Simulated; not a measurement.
# OBa, r2SCAN: a self-consistent calculation at fixed positions

Program: an electronic-structure code (development build), plane waves with its own PAW datasets. The system is an isolated atom, molecule or cluster in a periodic box.

## Input

Lengths are in Å, energies in eV and positions fractional. Keys for the starting density, mixing and convergence are left out.

```yaml
crystal:
  lattice:
    - [11.440785, 0.0, 0.0]
    - [0.0, 14.901568, 0.0]
    - [0.0, 0.0, 12.267577]
  atoms:
    - { symbol: O, position: [0.184458, 0.928843, 0.918049] }
    - { symbol: Ba, position: [0.329275, 0.720579, 0.849709] }
kpoints:
  mp_grid: { grid: [1, 1, 1], shift: [0.0, 0.0, 0.0] }
magnetization:
  spin_polarized: false
scf:
  occupations: { method: fermi_dirac, width: 0.0444 }
  lower_state_search: "off"
hamiltonian:
  pseudopotentials: { kind: paw }
  xc: r2scan
basis:
  ecutwfc: 500
```

## Result

- Free energy: -6526.2111 eV per cell, -3263.1055 eV per atom (its zero depends on the PAW datasets)
- Energy extrapolated to zero smearing: -6526.1471 eV per cell
- Valence electrons: 16
- k-points at the start of the run: 1
- Spin: not polarised

Electrons near each atom are the smooth valence density's integral over a sphere (radii in Å: O 0.95, Ba 1.40). The spheres may overlap, only waves up to 11 Å⁻¹ are summed, and the values aren't ionic charges.

| Atom | Electrons |
|---|---|
| O 1 | 5.25 |
| Ba 2 | 7.21 |

Long-wave Fourier components of the smooth valence density, as its integral over the cell times exp(-iG·r), in electrons:

| h k l | d, Å | Re | Im |
|---|---|---|---|
| 0 1 0 | 14.902 | 4.26 | 11.5 |
| 0 0 1 | 12.268 | 10.7 | 10.2 |
| 1 0 0 | 11.441 | -1.48 | -13.4 |
| 0 1 1 | 9.471 | -3.73 | 8.69 |
| 0 1 -1 | 9.471 | 12.0 | 5.54 |
| 1 1 0 | 9.075 | 12.6 | -6.64 |
| 1 -1 0 | 9.075 | -6.41 | -1.28 |
| 1 0 1 | 8.367 | 8.47 | -11.0 |
| 1 0 -1 | 8.367 | -8.51 | -7.27 |
| 0 2 0 | 7.451 | -3.11 | 2.09 |
| 1 1 1 | 7.296 | 12.2 | 3.29 |
| 1 1 -1 | 7.296 | 4.44 | -13.1 |
| 1 -1 1 | 7.296 | -4.44 | -7.43 |
| 1 -1 -1 | 7.296 | -2.80 | 2.15 |

This state isn't known to be the ground state.
